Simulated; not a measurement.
# NaF6P, r2SCAN: a self-consistent calculation at fixed positions

Program: an electronic-structure code (development build), plane waves with its own PAW datasets. The cell is a slab in vacuum. It was generated, and needn't be a real material.

## Input

Lengths are in Å, energies in eV and positions fractional. Keys for the starting density, mixing and convergence are left out.

```yaml
crystal:
  lattice:
    - [5.486797, 0.0, 0.0]
    - [0.224559, 7.989159, 0.0]
    - [0.0, 0.0, 18.78704972]
  atoms:
    - { symbol: Na, position: [0.105914, 0.593504, 0.45610226] }
    - { symbol: F, position: [0.842913, 0.580099, 0.54422396] }
    - { symbol: F, position: [0.096002, 0.29557, 0.45243932] }
    - { symbol: F, position: [0.894939, 0.09337, 0.50799161] }
    - { symbol: F, position: [0.101609, 0.888422, 0.45797027] }
    - { symbol: F, position: [0.310522, 0.08331, 0.51219259] }
    - { symbol: F, position: [0.400454, 0.598207, 0.54756068] }
    - { symbol: P, position: [0.099327, 0.079434, 0.45637313] }
kpoints:
  mp_grid: { grid: [4, 3, 1], shift: [0.0, 0.5, 0.0] }
magnetization:
  spin_polarized: false
scf:
  occupations: { method: fermi_dirac }
  lower_state_search: "off"
hamiltonian:
  pseudopotentials: { kind: paw }
  xc: r2scan
efield:
  axis: 3
  dipole_correction: true
  amplitude: 0.235
basis:
  ecutwfc: 500
```

## Result

- Free energy: -7102.1992 eV per cell, -887.7749 eV per atom (its zero depends on the PAW datasets)
- Energy extrapolated to zero smearing: -7102.0568 eV per cell
- Valence electrons: 56
- k-points at the start of the run: 7
- Spin: not polarised

Electrons near each atom are the smooth valence density's integral over a sphere (radii in Å: Na 1.40, F 0.96, P 1.39). The spheres may overlap, only waves up to 11 Å⁻¹ are summed, and the values aren't ionic charges.

| Atom | Electrons |
|---|---|
| Na 1 | 8.24 |
| F 2 | 6.46 |
| F 3 | 6.75 |
| F 4 | 6.92 |
| F 5 | 6.89 |
| F 6 | 6.85 |
| F 7 | 6.44 |
| P 8 | 9.63 |

Long-wave Fourier components of the smooth valence density, as its integral over the cell times exp(-iG·r), in electrons:

| h k l | d, Å | Re | Im |
|---|---|---|---|
| 0 0 1 | 18.787 | -53.8 | -2.46 |
| 0 0 2 | 9.393 | 47.6 | 4.46 |
| 0 1 0 | 7.989 | -0.24 | 0.57 |
| 0 1 1 | 7.352 | -1.93 | -2.87 |
| 0 1 -1 | 7.352 | 1.61 | 2.12 |
| 0 0 3 | 6.262 | -38.4 | -5.67 |
| 0 1 2 | 6.086 | 4.50 | 4.28 |
| 0 1 -2 | 6.086 | -1.81 | -4.70 |
| 1 0 0 | 5.485 | 20.4 | -14.7 |
| 1 0 1 | 5.265 | -23.6 | 8.23 |
| 1 0 -1 | 5.265 | -15.5 | 19.9 |
| 0 1 3 | 4.929 | -7.08 | -4.48 |
| 0 1 -3 | 4.929 | 0.69 | 6.78 |
| 1 0 2 | 4.736 | 24.7 | -1.29 |

This state isn't known to be the ground state.
